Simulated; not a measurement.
# TiF5, r2SCAN: a self-consistent calculation at fixed positions

Program: an electronic-structure code (development build), plane waves with its own PAW datasets. The system is an isolated atom, molecule or cluster in a periodic box.

## Input

Lengths are in Å, energies in eV and positions fractional. Keys for the starting density, mixing and convergence are left out.

```yaml
crystal:
  lattice:
    - [14.115432, 0.0, 0.0]
    - [0.0, 14.389094, 0.0]
    - [0.0, 0.0, 14.356044]
  atoms:
    - { symbol: Ti, position: [0.510919358, 0.499688806, 0.534232497] }
    - { symbol: F, position: [0.542943808, 0.523499477, 0.384895646] }
    - { symbol: F, position: [0.60080596, 0.40572129, 0.615104354] }
    - { symbol: F, position: [0.391456593, 0.576371408, 0.599206343] }
    - { symbol: F, position: [0.414269102, 0.384011587, 0.497125685] }
    - { symbol: F, position: [0.608543407, 0.615988413, 0.57269253] }
kpoints:
  mp_grid: { grid: [1, 1, 1], shift: [0.0, 0.0, 0.0] }
magnetization:
  spin_polarized: false
scf:
  occupations: { method: fermi_dirac }
  lower_state_search: "off"
hamiltonian:
  pseudopotentials: { kind: paw }
  xc: r2scan
basis:
  ecutwfc: 500
```

## Result

- Free energy: -6548.9577 eV per cell, -1091.4929 eV per atom (its zero depends on the PAW datasets)
- Energy extrapolated to zero smearing: -6548.7983 eV per cell
- Valence electrons: 47
- k-points at the start of the run: 1
- Spin: not polarised

Electrons near each atom are the smooth valence density's integral over a sphere (radii in Å: Ti 1.40, F 0.96). The spheres may overlap, only waves up to 11 Å⁻¹ are summed, and the values aren't ionic charges.

| Atom | Electrons |
|---|---|
| Ti 1 | 10.08 |
| F 2 | 6.51 |
| F 3 | 6.52 |
| F 4 | 6.51 |
| F 5 | 6.50 |
| F 6 | 6.49 |

Long-wave Fourier components of the smooth valence density, as its integral over the cell times exp(-iG·r), in electrons:

| h k l | d, Å | Re | Im |
|---|---|---|---|
| 0 1 0 | 14.389 | -40.5 | 0.34 |
| 0 0 1 | 14.356 | -40.4 | 9.44 |
| 1 0 0 | 14.115 | -40.4 | 3.19 |
| 0 1 1 | 10.163 | 34.0 | -7.30 |
| 0 1 -1 | 10.163 | 35.5 | 7.37 |
| 1 1 0 | 10.076 | 33.9 | -2.64 |
| 1 -1 0 | 10.076 | 36.4 | -2.75 |
| 1 0 1 | 10.065 | 33.7 | -8.94 |
| 1 0 -1 | 10.065 | 35.9 | 4.97 |
| 1 1 1 | 8.248 | -27.6 | 8.34 |
| 1 1 -1 | 8.248 | -29.2 | -5.59 |
| 1 -1 1 | 8.248 | -32.0 | 5.77 |
| 1 -1 -1 | 8.248 | -32.1 | -1.61 |
| 0 2 0 | 7.194 | 24.5 | -1.21 |

This state isn't known to be the ground state.
